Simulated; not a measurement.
# La2Cu4, PBE: a self-consistent calculation at fixed positions

Program: an electronic-structure code (development build), plane waves with its own PAW datasets. The cell is a known structure type with other elements put in, then strained and with its atoms displaced. It was generated, and needn't be a real material.

## Input

Lengths are in Å, energies in eV and positions fractional. Keys for the starting density, mixing and convergence are left out.

```yaml
crystal:
  lattice:
    - [-2.254722, 3.559128, 3.83563]
    - [4.514094, 0.002102, 0.000783]
    - [2.258042, 3.560393, -3.834851]
  atoms:
    - { symbol: La, position: [0.801654, 0.544609, 0.695797] }
    - { symbol: La, position: [0.198183, 0.445081, 0.286598] }
    - { symbol: Cu, position: [0.224993, 0.170071, 0.885245] }
    - { symbol: Cu, position: [0.593133, 0.162191, 0.28911] }
    - { symbol: Cu, position: [0.778956, 0.841217, 0.098746] }
    - { symbol: Cu, position: [0.413512, 0.857589, 0.687565] }
kpoints:
  mp_grid: { grid: [4, 5, 4], shift: [0.5, 0.5, 0.5] }
magnetization:
  spin_polarized: false
scf:
  occupations: { method: fermi_dirac }
  lower_state_search: "off"
hamiltonian:
  pseudopotentials: { kind: paw }
  xc: pbe
basis:
  ecutwfc: 420
```

## Result

- Free energy: -39001.9928 eV per cell, -6500.3321 eV per atom (its zero depends on the PAW datasets)
- Energy extrapolated to zero smearing: -39001.9161 eV per cell
- Valence electrons: 98
- k-points at the start of the run: 40
- Spin: not polarised

Electrons near each atom are the smooth valence density's integral over a sphere (radii in Å: La 1.40, Cu 1.40). The spheres may overlap, only waves up to 11 Å⁻¹ are summed, and the values aren't ionic charges.

| Atom | Electrons |
|---|---|
| La 1 | 8.26 |
| La 2 | 8.26 |
| Cu 3 | 18.44 |
| Cu 4 | 18.53 |
| Cu 5 | 18.44 |
| Cu 6 | 18.52 |

Long-wave Fourier components of the smooth valence density, as its integral over the cell times exp(-iG·r), in electrons:

| h k l | d, Å | Re | Im |
|---|---|---|---|
| 1 0 0 | 5.219 | -18.6 | 0.54 |
| 0 0 1 | 5.218 | 12.0 | 0.33 |
| 0 1 0 | 3.891 | 24.0 | -2.10 |
| 1 -1 -1 | 3.890 | 26.4 | -0.15 |
| 1 0 -1 | 3.836 | -13.8 | 1.19 |
| 0 1 1 | 3.814 | -0.99 | 0.08 |
| 1 -1 0 | 3.811 | 0.18 | -0.53 |
| 1 0 1 | 3.560 | 37.2 | 1.57 |
| 1 1 0 | 2.705 | -26.2 | 0.99 |
| 1 -1 -2 | 2.704 | 13.8 | -1.70 |
| 0 1 -1 | 2.704 | 16.3 | -1.99 |
| 2 -1 -1 | 2.703 | -28.9 | 1.37 |
| 1 1 1 | 2.628 | 26.8 | 0.23 |
| 0 1 2 | 2.627 | 32.5 | 2.59 |

This state isn't known to be the ground state.
